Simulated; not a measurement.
# Mg2Na2As2, a composed functional: a self-consistent calculation at fixed positions

Program: an electronic-structure code (development build), plane waves with its own PAW datasets. The cell is strained, with displaced atoms. It was generated, and needn't be a real material.

## Input

Lengths are in Å, energies in eV and positions fractional. Keys for the starting density, mixing and convergence are left out.

```yaml
crystal:
  lattice:
    - [4.395102, -0.010516, 0.002095]
    - [-0.010516, 4.440412, 0.014864]
    - [0.003382, 0.023994, 7.18028]
  atoms:
    - { symbol: Mg, position: [0.018961, 0.948563, 0.003121] }
    - { symbol: Mg, position: [0.481294, 0.479886, 0.990006] }
    - { symbol: Na, position: [0.491912, 0.008488, 0.658224] }
    - { symbol: Na, position: [0.019613, 0.522555, 0.378666] }
    - { symbol: As, position: [0.509965, 0.031167, 0.253883] }
    - { symbol: As, position: [4.3e-05, 0.521136, 0.779064] }
kpoints:
  mp_grid: { grid: [3, 2, 2], shift: [0, 0, 0] }
magnetization:
  spin_polarized: false
scf:
  occupations: { method: cold, width: 0.0129 }
hamiltonian:
  pseudopotentials: { kind: paw }
  xc: { exchange: pbesol, correlation: pbesol, exx: { coeff: 0.349 } }
basis:
  ecutwfc: 420
```

## Result

The hybrid ran on the mesh above. Its free energy and density were then corrected to a 4×4×3 mesh, by adding the change that a PBEsol run showed between the two meshes.

- Free energy: -16463.5397 eV per cell, -2743.9233 eV per atom (its zero depends on the PAW datasets)
- Valence electrons: 68
- k-points at the start of the run: 8
- Spin: not polarised

Electrons near each atom are the smooth valence density's integral over a sphere (radii in Å: Mg 1.40, Na 1.40, As 1.40). The spheres may overlap, only waves up to 11 Å⁻¹ are summed, and the values aren't ionic charges.

| Atom | Electrons |
|---|---|
| Mg 1 | 8.97 |
| Mg 2 | 8.97 |
| Na 3 | 8.25 |
| Na 4 | 8.24 |
| As 5 | 14.01 |
| As 6 | 14.17 |

Long-wave Fourier components of the smooth valence density, as the integral over the cell of the density times exp(-iG·r), in electrons:

| h k l | d, Å | Re | Im |
|---|---|---|---|
| 0 0 1 | 7.180 | 9.93 | 1.32 |
| 0 1 0 | 4.440 | -0.45 | 1.48 |
| 1 0 0 | 4.395 | 0.01 | -2.49 |
| 0 1 1 | 3.788 | -4.12 | -11.1 |
| 0 1 -1 | 3.765 | 1.21 | 13.6 |
| 1 0 1 | 3.750 | 1.60 | 10.3 |
| 1 0 -1 | 3.747 | 0.67 | -12.3 |
| 0 0 2 | 3.590 | -9.26 | 5.84 |
| 1 -1 0 | 3.131 | -20.3 | -6.73 |
| 1 1 0 | 3.116 | -19.5 | 9.00 |
| 1 -1 -1 | 2.874 | 19.5 | -2.28 |
| 1 -1 1 | 2.866 | 20.3 | -3.30 |
| 1 1 1 | 2.864 | 22.3 | 1.08 |
| 1 1 -1 | 2.853 | 17.8 | 2.97 |

This state isn't known to be the ground state.
